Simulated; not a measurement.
# Se2Cu3Cl2S6, r2SCAN: a self-consistent calculation at fixed positions

Program: an electronic-structure code (development build), plane waves with its own PAW datasets. The cell is a slab in vacuum. It was generated, and needn't be a real material.

## Input

Lengths are in Å, energies in eV and positions fractional. Keys for the starting density, mixing and convergence are left out.

```yaml
crystal:
  lattice:
    - [6.054608, 0.0, 0.0]
    - [2.376465, 8.115666, 0.0]
    - [0.0, 0.0, 21.90159934]
  atoms:
    - { symbol: Se, position: [0.861715, 0.74296, 0.38809951] }
    - { symbol: Se, position: [0.266328, 0.322111, 0.46911855] }
    - { symbol: Cu, position: [0.05741, 0.024717, 0.4310546] }
    - { symbol: Cu, position: [0.62183, 0.91412, 0.53461042] }
    - { symbol: Cu, position: [0.802025, 0.303239, 0.57197722] }
    - { symbol: Cl, position: [0.430909, 0.705689, 0.50408152] }
    - { symbol: Cl, position: [0.973385, 0.511481, 0.60821524] }
    - { symbol: S, position: [0.378448, 0.993876, 0.61190049] }
    - { symbol: S, position: [0.294329, 0.164999, 0.39911631] }
    - { symbol: S, position: [0.024162, 0.216373, 0.4939137] }
    - { symbol: S, position: [0.839081, 0.890477, 0.45193477] }
    - { symbol: S, position: [0.52862, 0.217487, 0.51637337] }
    - { symbol: S, position: [0.89552, 0.993321, 0.59196787] }
kpoints:
  mp_grid: { grid: [3, 3, 1], shift: [0.5, 0.0, 0.0] }
magnetization:
  spin_polarized: false
scf:
  occupations: { method: fermi_dirac }
  lower_state_search: "off"
hamiltonian:
  pseudopotentials: { kind: paw }
  xc: r2scan
efield:
  axis: 3
  dipole_correction: true
basis:
  ecutwfc: 500
```

## Result

- Free energy: -38444.4547 eV per cell, -2957.2657 eV per atom (its zero depends on the PAW datasets)
- Energy extrapolated to zero smearing: -38444.2686 eV per cell
- Valence electrons: 139
- k-points at the start of the run: 5
- Spin: not polarised

Electrons near each atom are the smooth valence density's integral over a sphere (radii in Å: Se 1.40, Cu 1.40, Cl 1.28, S 1.32). The spheres may overlap, only waves up to 11 Å⁻¹ are summed, and the values aren't ionic charges.

| Atom | Electrons |
|---|---|
| Se 1 | 15.41 |
| Se 2 | 16.21 |
| Cu 3 | 19.07 |
| Cu 4 | 18.72 |
| Cu 5 | 18.43 |
| Cl 6 | 6.12 |
| Cl 7 | 6.10 |
| S 8 | 4.94 |
| S 9 | 5.64 |
| S 10 | 5.85 |
| S 11 | 6.10 |
| S 12 | 5.84 |
| S 13 | 5.02 |

Long-wave Fourier components of the smooth valence density, as its integral over the cell times exp(-iG·r), in electrons:

| h k l | d, Å | Re | Im |
|---|---|---|---|
| 0 0 1 | 21.902 | -124 | -2.08 |
| 0 0 2 | 10.951 | 85.6 | 2.96 |
| 0 1 0 | 8.116 | 31.7 | -13.5 |
| 0 1 1 | 7.610 | -19.8 | 8.76 |
| 0 1 -1 | 7.610 | -38.1 | 19.9 |
| 0 0 3 | 7.301 | -39.1 | -1.97 |
| 0 1 2 | 6.520 | 7.74 | -6.13 |
| 0 1 -2 | 6.520 | 35.1 | -25.2 |
| 1 0 0 | 5.811 | 19.0 | 16.8 |
| 1 0 1 | 5.616 | -23.8 | -23.9 |
| 1 0 -1 | 5.616 | -4.41 | -4.03 |
| 1 1 0 | 5.515 | -17.7 | -1.30 |
| 0 0 4 | 5.475 | 0.59 | -0.70 |
| 0 1 3 | 5.428 | -0.35 | 4.47 |

This state isn't known to be the ground state.
